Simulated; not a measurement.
# Sc2CaOsO6, r2SCAN: a self-consistent calculation at fixed positions

Program: an electronic-structure code (development build), plane waves with its own PAW datasets. The cell is a known structure type with other elements put in, at an estimated volume. It was generated, and needn't be a real material.

## Input

Lengths are in Å, energies in eV and positions fractional. Keys for the starting density, mixing and convergence are left out.

```yaml
crystal:
  lattice:
    - [0.0, 3.873997, 3.873997]
    - [3.873997, 0.0, 3.873997]
    - [3.873997, 3.873997, 0.0]
  atoms:
    - { symbol: Sc, position: [0.25, 0.25, 0.25] }
    - { symbol: Sc, position: [0.75, 0.75, 0.75] }
    - { symbol: Ca, position: [0.5, 0.5, 0.5] }
    - { symbol: Os, position: [0.0, 0.0, 0.0] }
    - { symbol: O, position: [0.767, 0.233, 0.233] }
    - { symbol: O, position: [0.233, 0.767, 0.233] }
    - { symbol: O, position: [0.233, 0.767, 0.767] }
    - { symbol: O, position: [0.767, 0.233, 0.767] }
    - { symbol: O, position: [0.233, 0.233, 0.767] }
    - { symbol: O, position: [0.767, 0.767, 0.233] }
kpoints:
  mp_grid: { grid: [4, 4, 4], shift: [0.0, 0.0, 0.0] }
magnetization:
  spin_polarized: false
scf:
  occupations: { method: methfessel_paxton, width: 0.2176 }
  lower_state_search: "off"
hamiltonian:
  pseudopotentials: { kind: paw }
  xc: r2scan
basis:
  ecutwfc: 500
```

## Result

- Free energy: -20914.2003 eV per cell, -2091.4200 eV per atom (its zero depends on the PAW datasets)
- Energy extrapolated to zero smearing: -20914.1981 eV per cell
- Valence electrons: 84
- k-points at the start of the run: 8
- Spin: not polarised

Electrons near each atom are the smooth valence density's integral over a sphere (radii in Å: Sc 1.40, Ca 1.40, Os 1.40, O 0.95). The spheres may overlap, only waves up to 11 Å⁻¹ are summed, and the values aren't ionic charges.

| Atom | Electrons |
|---|---|
| Sc 1 | 9.10 |
| Sc 2 | 9.10 |
| Ca 3 | 9.59 |
| Os 4 | 17.45 |
| O 5 | 5.86 |
| O 6 | 5.86 |
| O 7 | 5.86 |
| O 8 | 5.86 |
| O 9 | 5.86 |
| O 10 | 5.86 |

Long-wave Fourier components of the smooth valence density, as its integral over the cell times exp(-iG·r), in electrons:

| h k l | d, Å | Re | Im |
|---|---|---|---|
| 1 1 1 | 4.473 | 7.79 | 0.00 |
| 0 0 1 | 4.473 | 7.79 | 0.00 |
| 0 1 0 | 4.473 | 7.79 | 0.00 |
| 1 0 0 | 4.473 | 7.79 | 0.00 |
| 0 1 1 | 3.874 | 13.6 | 0.00 |
| 1 0 1 | 3.874 | 13.6 | 0.00 |
| 1 1 0 | 3.874 | 13.6 | 0.00 |
| 1 2 1 | 2.739 | 16.8 | 0.00 |
| 2 1 1 | 2.739 | 16.8 | 0.00 |
| 0 1 -1 | 2.739 | 16.8 | 0.00 |
| 1 0 -1 | 2.739 | 16.8 | 0.00 |
| 1 1 2 | 2.739 | 16.8 | 0.00 |
| 1 -1 0 | 2.739 | 16.8 | 0.00 |
| 0 2 1 | 2.336 | 1.45 | 0.00 |

This state isn't known to be the ground state.
